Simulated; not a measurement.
# Ge2Hf2, PBE: a self-consistent calculation at fixed positions

Program: an electronic-structure code (development build), plane waves with its own PAW datasets. The cell is a crystal's, with a point defect. It was generated, and needn't be a real material.

## Input

Lengths are in Å, energies in eV and positions fractional. Keys for the starting density, mixing and convergence are left out.

```yaml
crystal:
  lattice:
    - [-0.020333, 4.260564, -0.007616]
    - [4.395633, -0.020333, 0.005739]
    - [2.18082, 2.129178, -5.130692]
  atoms:
    - { symbol: Ge, position: [0.369314, 0.336911, 0.297838] }
    - { symbol: Ge, position: [0.650988, 0.633727, 0.701769] }
    - { symbol: Hf, position: [0.256354, 0.731843, 0.521719] }
    - { symbol: Hf, position: [0.730959, 0.233725, 0.534433] }
kpoints:
  mp_grid: { grid: [5, 5, 4], shift: [0.5, 0.0, 0.5] }
magnetization:
  spin_polarized: false
scf:
  occupations: { method: fermi_dirac }
  lower_state_search: "off"
hamiltonian:
  pseudopotentials: { kind: paw }
  xc: pbe
basis:
  ecutwfc: 420
```

## Result

- Free energy: -40027.6553 eV per cell, -10006.9138 eV per atom (its zero depends on the PAW datasets)
- Energy extrapolated to zero smearing: -40027.6067 eV per cell
- Valence electrons: 80
- k-points at the start of the run: 50
- Spin: not polarised

Electrons near each atom are the smooth valence density's integral over a sphere (radii in Å: Ge 1.40, Hf 1.40). The spheres may overlap, only waves up to 11 Å⁻¹ are summed, and the values aren't ionic charges.

| Atom | Electrons |
|---|---|
| Ge 1 | 13.60 |
| Ge 2 | 14.04 |
| Hf 3 | 24.56 |
| Hf 4 | 24.55 |

Long-wave Fourier components of the smooth valence density, as the integral over the cell of the density times exp(-iG·r), in electrons:

| h k l | d, Å | Re | Im |
|---|---|---|---|
| 0 0 1 | 5.130 | -51.1 | 7.75 |
| 0 1 0 | 4.044 | -13.6 | -1.24 |
| 0 1 1 | 4.037 | -11.3 | -1.41 |
| 1 0 1 | 3.940 | -10.5 | 0.50 |
| 1 0 0 | 3.930 | -17.2 | 0.80 |
| 1 -1 0 | 3.074 | -15.5 | -0.68 |
| 1 1 1 | 3.045 | -15.4 | 1.59 |
| 0 1 -1 | 2.703 | 16.3 | 1.33 |
| 0 1 2 | 2.696 | 14.7 | 2.30 |
| 1 0 2 | 2.671 | 17.5 | -1.12 |
| 1 0 -1 | 2.662 | 20.7 | -0.23 |
| 1 -1 1 | 2.642 | 24.6 | -6.68 |
| 1 -1 -1 | 2.631 | 26.7 | 4.09 |
| 1 1 2 | 2.619 | 24.5 | -6.57 |

This state isn't known to be the ground state.
